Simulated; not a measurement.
# Tm2As2, LDA: a self-consistent calculation at fixed positions

Program: an electronic-structure code (development build), plane waves with its own PAW datasets. The cell is a known structure type with other elements put in, at an estimated volume, with no exact symmetry. It was generated, and needn't be a real material.

## Input

Lengths are in Å, energies in eV and positions fractional. Keys for the starting density, mixing and convergence are left out.

```yaml
crystal:
  lattice:
    - [-2.907596, 0.007742, 2.916532]
    - [2.930635, 0.016906, 2.939571]
    - [0.009164, 5.950458, 0.024647]
  atoms:
    - { symbol: Tm, position: [0.01772, 0.974388, 0.019683], spin: 1.68, spin_axis: [0.91878, -0.26146, -0.29578] }
    - { symbol: Tm, position: [0.536559, 0.513338, 0.513343], spin: 1.68, spin_axis: [-0.17669, 0.93139, 0.31827] }
    - { symbol: As, position: [0.02056, 0.003702, 0.527393] }
    - { symbol: As, position: [0.520634, 0.465231, 0.996294] }
kpoints:
  mp_grid: { grid: [5, 4, 3], shift: [0.5, 0.0, 0.0] }
magnetization:
  noncollinear: true
  spin_orbit: false
scf:
  occupations: { method: gaussian, width: 0.145 }
hamiltonian:
  pseudopotentials: { kind: paw }
  xc: lda
basis:
  ecutwfc: 420
```

## Result

The moments were held by a constraint that the input above leaves out: spin_locking {"lock_directions": true}.

- Free energy: -34916.6738 eV per cell, -8729.1684 eV per atom (its zero depends on the PAW datasets)
- Energy extrapolated to zero smearing: -34916.5137 eV per cell
- Valence electrons: 76
- k-points at the start of the run: 31
- Spin: spinor wavefunctions
- Total spin moment of the cell: about (1.1, 1.0, 0.0) μB

Electrons near each atom are the smooth valence density's integral over a sphere (radii in Å: Tm 1.40, As 1.40). The spheres may overlap, only waves up to 11 Å⁻¹ are summed, and the values aren't ionic charges. The spin moments are the program's own, under a smooth weight round each atom that overlaps its neighbours', so an atom can show some of a neighbour's spin and they needn't add up to the total.

| Atom | Electrons | Spin moment (x, y, z), μB |
|---|---|---|
| Tm 1 | 20.82 | 1.29, -0.37, -0.41 |
| Tm 2 | 20.83 | -0.25, 1.31, 0.45 |
| As 3 | 14.14 | 0.01, 0.01, 0.00 |
| As 4 | 14.14 | 0.01, 0.01, 0.00 |

Long-wave Fourier components of the smooth valence density, as its integral over the cell times exp(-iG·r), in electrons:

| h k l | d, Å | Re | Im |
|---|---|---|---|
| 0 0 1 | 5.950 | 0.11 | 1.82 |
| 0 1 0 | 4.151 | 0.11 | 1.57 |
| 1 0 0 | 4.118 | 0.37 | 2.14 |
| 0 1 1 | 3.417 | 12.0 | -2.69 |
| 1 0 1 | 3.392 | 11.0 | -4.69 |
| 0 1 -1 | 3.392 | 11.4 | 0.97 |
| 1 0 -1 | 3.381 | 11.7 | -1.04 |
| 0 0 2 | 2.975 | 50.1 | -9.36 |
| 1 1 0 | 2.928 | 49.9 | -4.62 |
| 1 -1 0 | 2.919 | 49.3 | -10.8 |
| 1 1 1 | 2.636 | 1.51 | 8.48 |
| 1 -1 -1 | 2.624 | -0.73 | -5.16 |
| 1 1 -1 | 2.619 | 0.14 | 6.19 |
| 1 -1 1 | 2.618 | -0.86 | -2.69 |

An open f shell has many self-consistent states, and a run often ends in a higher one.
